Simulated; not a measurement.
# Co2Sc4, HSE06: a self-consistent calculation at fixed positions

Program: an electronic-structure code (development build), plane waves with its own PAW datasets. The cell is strained, with displaced atoms. It was generated, and needn't be a real material.

## Input

Lengths are in Å, energies in eV and positions fractional. Keys for the starting density, mixing and convergence are left out.

```yaml
crystal:
  lattice:
    - [-3.158181, 3.159832, 2.784118]
    - [3.15879, -3.160101, 2.785113]
    - [3.159257, 3.161177, -2.784422]
  atoms:
    - { symbol: Co, position: [0.259467, 0.252894, 0.997714], spin: 3.0 }
    - { symbol: Co, position: [0.744215, 0.74362, 0.004603], spin: 3.0 }
    - { symbol: Sc, position: [0.685143, 0.200012, 0.827144] }
    - { symbol: Sc, position: [0.174136, 0.318306, 0.509699] }
    - { symbol: Sc, position: [0.305777, 0.80116, 0.15326] }
    - { symbol: Sc, position: [0.844844, 0.701486, 0.512719] }
kpoints:
  mp_grid: { grid: [4, 4, 4], shift: [0, 0, 0] }
magnetization:
  spin_polarized: true
scf:
  occupations: { method: fermi_dirac }
hamiltonian:
  pseudopotentials: { kind: paw }
  xc: hse06
basis:
  ecutwfc: 420
```

## Result

- Free energy: -18792.6179 eV per cell, -3132.1030 eV per atom (its zero depends on the PAW datasets)
- Energy extrapolated to zero smearing: -18792.5550 eV per cell
- Valence electrons: 78
- k-points at the start of the run: 36
- Spin: collinear
- Total spin moment of the cell: about 0.0 μB

Electrons near each atom are the smooth valence density's integral over a sphere (radii in Å: Co 1.39, Sc 1.40). The spheres may overlap, only waves up to 11 Å⁻¹ are summed, and the values aren't ionic charges. The spin moments are the program's own, from other spheres that don't overlap.

| Atom | Electrons | Spin moment, μB |
|---|---|---|
| Co 1 | 16.73 | 1.59 |
| Co 2 | 16.73 | -1.58 |
| Sc 3 | 9.55 | -0.01 |
| Sc 4 | 9.56 | -0.05 |
| Sc 5 | 9.55 | 0.02 |
| Sc 6 | 9.56 | 0.03 |

Long-wave Fourier components of the smooth valence density, as its integral over the cell times exp(-iG·r), in electrons:

| h k l | d, Å | Re | Im |
|---|---|---|---|
| 0 0 1 | 4.469 | 21.6 | 1.51 |
| 1 -1 0 | 4.468 | 23.3 | -1.19 |
| 0 1 -1 | 4.179 | -6.02 | 0.70 |
| 1 0 0 | 4.178 | 0.88 | -0.64 |
| 0 1 0 | 4.178 | -1.58 | 0.33 |
| 1 0 -1 | 4.177 | -0.43 | -0.40 |
| 1 -1 1 | 3.160 | 11.8 | -0.80 |
| 1 -1 -1 | 3.159 | 10.3 | -0.80 |
| 1 1 -1 | 2.785 | -1.56 | -1.16 |
| 1 0 1 | 2.521 | -16.4 | -0.22 |
| 0 1 -2 | 2.521 | -16.1 | 0.97 |
| 1 -2 1 | 2.520 | 16.7 | 0.68 |
| 0 1 1 | 2.520 | 13.8 | 0.10 |
| 1 0 -2 | 2.520 | 13.7 | -0.56 |

This state isn't known to be the ground state.
